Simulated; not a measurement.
# Li4O6Ca2, a composed functional: a self-consistent calculation at fixed positions

Program: an electronic-structure code (development build), plane waves with its own PAW datasets. The cell is a known structure type with other elements put in, then strained and with its atoms displaced. It was generated, and needn't be a real material.

## Input

Lengths are in Å, energies in eV and positions fractional. Keys for the starting density, mixing and convergence are left out.

```yaml
crystal:
  lattice:
    - [3.023838, 4.826267, 0.104698]
    - [2.886319, -4.743902, -0.147712]
    - [2.303613, -0.108264, -5.069477]
  atoms:
    - { symbol: Li, position: [0.771763, 0.268247, 0.757005] }
    - { symbol: Li, position: [0.202695, 0.675959, 0.259506] }
    - { symbol: O, position: [0.507195, 0.002908, 0.483679] }
    - { symbol: O, position: [0.033923, 0.516773, 0.997683] }
    - { symbol: Ca, position: [0.113647, 0.890573, 0.751852] }
    - { symbol: Ca, position: [0.88532, 0.087165, 0.27157] }
    - { symbol: O, position: [0.838267, 0.662712, 0.519476] }
    - { symbol: O, position: [0.332478, 0.141874, 0.986657] }
    - { symbol: O, position: [0.146732, 0.316877, 0.504858] }
    - { symbol: O, position: [0.650599, 0.849755, 0.98703] }
    - { symbol: Li, position: [0.396315, 0.566551, 0.750307] }
    - { symbol: Li, position: [0.616794, 0.438434, 0.268314] }
kpoints:
  mp_grid: { grid: [4, 4, 4], shift: [0.0, 0.0, 0.0] }
magnetization:
  spin_polarized: false
scf:
  occupations: { method: fermi_dirac, width: 0.0272 }
  lower_state_search: "off"
hamiltonian:
  pseudopotentials: { kind: paw }
  xc: { exchange: r2scan, correlation: pbe }
basis:
  ecutwfc: 500
```

## Result

- Free energy: -7877.4060 eV per cell, -656.4505 eV per atom (its zero depends on the PAW datasets)
- Energy extrapolated to zero smearing: -7877.3796 eV per cell
- Valence electrons: 68
- k-points at the start of the run: 36
- Spin: not polarised

Electrons near each atom are the smooth valence density's integral over a sphere (radii in Å: Li 1.40, O 0.95, Ca 1.40). The spheres may overlap, only waves up to 11 Å⁻¹ are summed, and the values aren't ionic charges.

| Atom | Electrons |
|---|---|
| Li 1 | 2.99 |
| Li 2 | 3.10 |
| O 3 | 5.60 |
| O 4 | 5.68 |
| Ca 5 | 9.00 |
| Ca 6 | 8.91 |
| O 7 | 5.53 |
| O 8 | 5.44 |
| O 9 | 5.53 |
| O 10 | 5.43 |
| Li 11 | 2.82 |
| Li 12 | 2.69 |

Long-wave Fourier components of the smooth valence density, as its integral over the cell times exp(-iG·r), in electrons:

| h k l | d, Å | Re | Im |
|---|---|---|---|
| 0 0 1 | 5.047 | -1.27 | 1.39 |
| 1 -1 0 | 4.778 | -1.13 | 0.91 |
| 1 0 0 | 4.773 | 9.12 | -0.71 |
| 0 1 0 | 4.580 | 8.20 | 1.01 |
| 0 1 1 | 4.323 | -6.14 | 1.35 |
| 1 0 1 | 4.294 | 5.92 | -2.40 |
| 1 -1 -1 | 3.568 | -11.3 | -0.46 |
| 1 -1 1 | 3.379 | 7.65 | 0.17 |
| 1 0 -1 | 2.987 | -7.24 | -2.33 |
| 1 1 1 | 2.933 | 1.26 | 0.95 |
| 0 1 -1 | 2.883 | 4.85 | 1.49 |
| 2 -1 0 | 2.798 | -4.22 | 0.90 |
| 0 1 2 | 2.693 | -1.64 | 2.58 |
| 1 -2 0 | 2.682 | -3.20 | 0.88 |

This state isn't known to be the ground state.
